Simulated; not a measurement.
# Bi2O4BrLi, PBE: a self-consistent calculation at fixed positions

Program: an electronic-structure code (development build), plane waves with its own PAW datasets. The cell is a slab in vacuum. It was generated, and needn't be a real material.

## Input

Lengths are in Å, energies in eV and positions fractional. Keys for the starting density, mixing and convergence are left out.

```yaml
crystal:
  lattice:
    - [9.227702, 0.0, 0.0]
    - [-0.165636, -3.694599, 0.0]
    - [0.0, 0.0, 13.403111]
  atoms:
    - { symbol: Bi, position: [0.744087, 0.502545, 0.075068] }
    - { symbol: Bi, position: [0.270576, 0.506759, 0.076853] }
    - { symbol: O, position: [0.863837, 0.510814, 0.212922] }
    - { symbol: O, position: [0.858588, 0.016195, 0.074114] }
    - { symbol: O, position: [0.149894, 0.502371, 0.212516] }
    - { symbol: O, position: [0.145329, 0.003034, 0.076595] }
    - { symbol: Br, position: [0.503859, 0.00613, 0.217223] }
    - { symbol: Li, position: [0.013697, 0.996375, 0.214592] }
kpoints:
  mp_grid: { grid: [2, 5, 1], shift: [0.0, 0.0, 0.0] }
magnetization:
  spin_polarized: false
scf:
  occupations: { method: fermi_dirac }
  lower_state_search: "off"
hamiltonian:
  pseudopotentials: { kind: paw }
  xc: pbe
basis:
  ecutwfc: 420
```

## Result

- Free energy: -30045.3330 eV per cell, -3755.6666 eV per atom (its zero depends on the PAW datasets)
- Energy extrapolated to zero smearing: -30045.1725 eV per cell
- Valence electrons: 64
- k-points at the start of the run: 6
- Spin: not polarised

Electrons near each atom are the smooth valence density's integral over a sphere (radii in Å: Bi 1.40, O 0.95, Br 1.40, Li 1.40). The spheres may overlap, only waves up to 11 Å⁻¹ are summed, and the values aren't ionic charges.

| Atom | Electrons |
|---|---|
| Bi 1 | 12.82 |
| Bi 2 | 12.78 |
| O 3 | 5.40 |
| O 4 | 5.58 |
| O 5 | 5.42 |
| O 6 | 5.55 |
| Br 7 | 5.92 |
| Li 8 | 2.69 |

Long-wave Fourier components of the smooth valence density, as its integral over the cell times exp(-iG·r), in electrons:

| h k l | d, Å | Re | Im |
|---|---|---|---|
| 0 0 1 | 13.403 | 40.7 | -39.7 |
| 1 0 0 | 9.218 | 8.72 | -0.38 |
| 1 0 1 | 7.595 | 5.01 | -5.81 |
| 1 0 -1 | 7.595 | 6.13 | 5.81 |
| 0 0 2 | 6.702 | 3.39 | -38.7 |
| 1 0 2 | 5.421 | -0.87 | -5.32 |
| 1 0 -2 | 5.421 | -0.03 | 6.62 |
| 2 0 0 | 4.609 | -19.2 | 1.62 |
| 0 0 3 | 4.468 | -6.33 | -18.1 |
| 2 0 1 | 4.359 | -19.1 | 8.02 |
| 2 0 -1 | 4.359 | -20.0 | -4.69 |
| 1 0 3 | 4.020 | -2.05 | -0.72 |
| 1 0 -3 | 4.020 | -2.40 | 2.28 |
| 2 0 2 | 3.798 | -14.5 | 17.1 |

This state isn't known to be the ground state.
